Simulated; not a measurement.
# Ni2Sb2, r2SCAN +U: a self-consistent calculation at fixed positions

Program: an electronic-structure code (development build), plane waves with its own PAW datasets. The cell is a known structure type with other elements put in, at an estimated volume. It was generated, and needn't be a real material.

## Input

Lengths are in Å, energies in eV and positions fractional. Keys for the starting density, mixing and convergence are left out.

```yaml
crystal:
  lattice:
    - [5.42626082, 2.71313041, 2.71313041]
    - [2.71313041, 5.42626082, 2.71313041]
    - [2.71313041, 2.71313041, 5.42626082]
  atoms:
    - { symbol: Ni, position: [0.0, 0.0, 0.0], spin: 2.0 }
    - { symbol: Ni, position: [0.5, 0.5, 0.5], spin: 2.0 }
    - { symbol: Sb, position: [0.25, 0.25, 0.25] }
    - { symbol: Sb, position: [0.75, 0.75, 0.75] }
kpoints:
  mp_grid: { grid: [6, 6, 6], shift: [0.0, 0.0, 0.0] }
magnetization:
  spin_polarized: true
scf:
  occupations: { method: fermi_dirac, width: 0.0418 }
hamiltonian:
  pseudopotentials: { kind: paw }
  xc: r2scan
  hubbard:
    sites: [{ species: Ni, l: d, u_eff: 4.55 }]
    projectors: all-electron-ortho-atomic
basis:
  ecutwfc: 500
```

## Result

- Free energy: -24685.0100 eV per cell, -6171.2525 eV per atom (its zero depends on the PAW datasets)
- Energy extrapolated to zero smearing: -24685.0052 eV per cell
- Valence electrons: 66
- k-points at the start of the run: 112 (the crystal's symmetry wasn't imposed)
- Spin: collinear
- Total spin moment of the cell: about 1.4 μB

Electrons near each atom are the smooth valence density's integral over a sphere (radii in Å: Ni 1.38, Sb 1.40). The spheres may overlap, only waves up to 11 Å⁻¹ are summed, and the values aren't ionic charges. The spin moments are the program's own, from other spheres that don't overlap.

| Atom | Electrons | Spin moment, μB |
|---|---|---|
| Ni 1 | 17.48 | 0.92 |
| Ni 2 | 17.48 | 0.92 |
| Sb 3 | 13.17 | -0.11 |
| Sb 4 | 13.17 | -0.11 |

Long-wave Fourier components of the smooth valence density, as its integral over the cell times exp(-iG·r), in electrons:

| h k l | d, Å | Re | Im |
|---|---|---|---|
| 0 1 1 | 3.133 | 9.45 | 0.00 |
| 1 0 1 | 3.133 | 9.45 | 0.00 |
| 1 1 0 | 3.133 | 9.45 | 0.00 |
| 2 2 2 | 3.133 | 9.46 | 0.00 |
| 1 1 2 | 2.713 | 42.0 | 0.00 |
| 1 2 1 | 2.713 | 42.0 | 0.00 |
| 2 1 1 | 2.713 | 42.0 | 0.00 |
| 2 2 3 | 2.089 | -0.07 | 0.00 |
| 2 3 2 | 2.089 | 0.07 | 0.00 |
| 0 1 -1 | 1.919 | 31.5 | 0.00 |
| 1 -1 0 | 1.919 | 31.4 | 0.00 |
| 2 3 3 | 1.919 | 31.5 | 0.00 |
| 1 0 -1 | 1.919 | 31.4 | 0.00 |
| 3 2 3 | 1.919 | 31.4 | 0.00 |

This state isn't known to be the ground state.
